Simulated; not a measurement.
# Cl4Se4Nb2, r2SCAN: a self-consistent calculation at fixed positions

Program: an electronic-structure code (development build), plane waves with its own PAW datasets. The cell matches entry 1522780 of the Crystallography Open Database, at 0.990 times its volume per atom.

## Input

Lengths are in Å, energies in eV and positions fractional. Keys for the starting density, mixing and convergence are left out.

```yaml
crystal:
  lattice:
    - [6.327849, 0.0, 0.0]
    - [-3.15962, 5.697765, 0.0]
    - [-2.634249, 1.781314, 6.499429]
  atoms:
    - { symbol: Cl, position: [0.5747, 0.3522, 0.2157] }
    - { symbol: Cl, position: [0.4253, 0.6478, 0.7843] }
    - { symbol: Se, position: [0.9165, 0.1049, 0.6679] }
    - { symbol: Se, position: [0.0835, 0.8951, 0.3321] }
    - { symbol: Cl, position: [0.1603, 0.5113, 0.2164] }
    - { symbol: Cl, position: [0.8397, 0.4887, 0.7836] }
    - { symbol: Se, position: [0.2673, 0.0465, 0.8542] }
    - { symbol: Se, position: [0.7327, 0.9535, 0.1458] }
    - { symbol: Nb, position: [0.129, 0.2601, 0.9997] }
    - { symbol: Nb, position: [0.871, 0.7399, 0.0003] }
kpoints:
  mp_grid: { grid: [4, 4, 3], shift: [0.0, 0.5, 0.5] }
magnetization:
  spin_polarized: false
scf:
  occupations: { method: fermi_dirac }
  lower_state_search: "off"
hamiltonian:
  pseudopotentials: { kind: paw }
  xc: r2scan
basis:
  ecutwfc: 500
```

## Result

- Free energy: -35385.0607 eV per cell, -3538.5061 eV per atom (its zero depends on the PAW datasets)
- Energy extrapolated to zero smearing: -35385.0598 eV per cell
- Valence electrons: 118
- k-points at the start of the run: 24
- Spin: not polarised

Electrons near each atom are the smooth valence density's integral over a sphere (radii in Å: Cl 1.28, Se 1.40, Nb 1.40). The spheres may overlap, only waves up to 11 Å⁻¹ are summed, and the values aren't ionic charges.

| Atom | Electrons |
|---|---|
| Cl 1 | 6.27 |
| Cl 2 | 6.27 |
| Se 3 | 15.15 |
| Se 4 | 15.15 |
| Cl 5 | 6.27 |
| Cl 6 | 6.27 |
| Se 7 | 15.19 |
| Se 8 | 15.19 |
| Nb 9 | 11.33 |
| Nb 10 | 11.33 |

Long-wave Fourier components of the smooth valence density, as the integral over the cell of the density times exp(-iG·r), in electrons:

| h k l | d, Å | Re | Im |
|---|---|---|---|
| 0 0 1 | 6.499 | 30.4 | 0.00 |
| 0 1 0 | 5.495 | 29.4 | 0.00 |
| 1 0 0 | 5.403 | 31.2 | 0.00 |
| 1 -1 -1 | 5.198 | 13.3 | 0.00 |
| 1 -1 0 | 4.971 | 24.2 | 0.00 |
| 0 1 1 | 4.880 | 13.5 | 0.00 |
| 1 0 -1 | 4.682 | -6.17 | 0.00 |
| 1 0 1 | 3.773 | 4.07 | 0.00 |
| 0 1 -1 | 3.737 | -11.3 | 0.00 |
| 1 -1 -2 | 3.515 | -32.3 | 0.00 |
| 1 -1 1 | 3.310 | 5.84 | 0.00 |
| 1 1 0 | 3.257 | 6.17 | 0.00 |
| 1 -2 -1 | 3.250 | 3.93 | 0.00 |
| 0 0 2 | 3.250 | -17.2 | 0.00 |

This state isn't known to be the ground state.
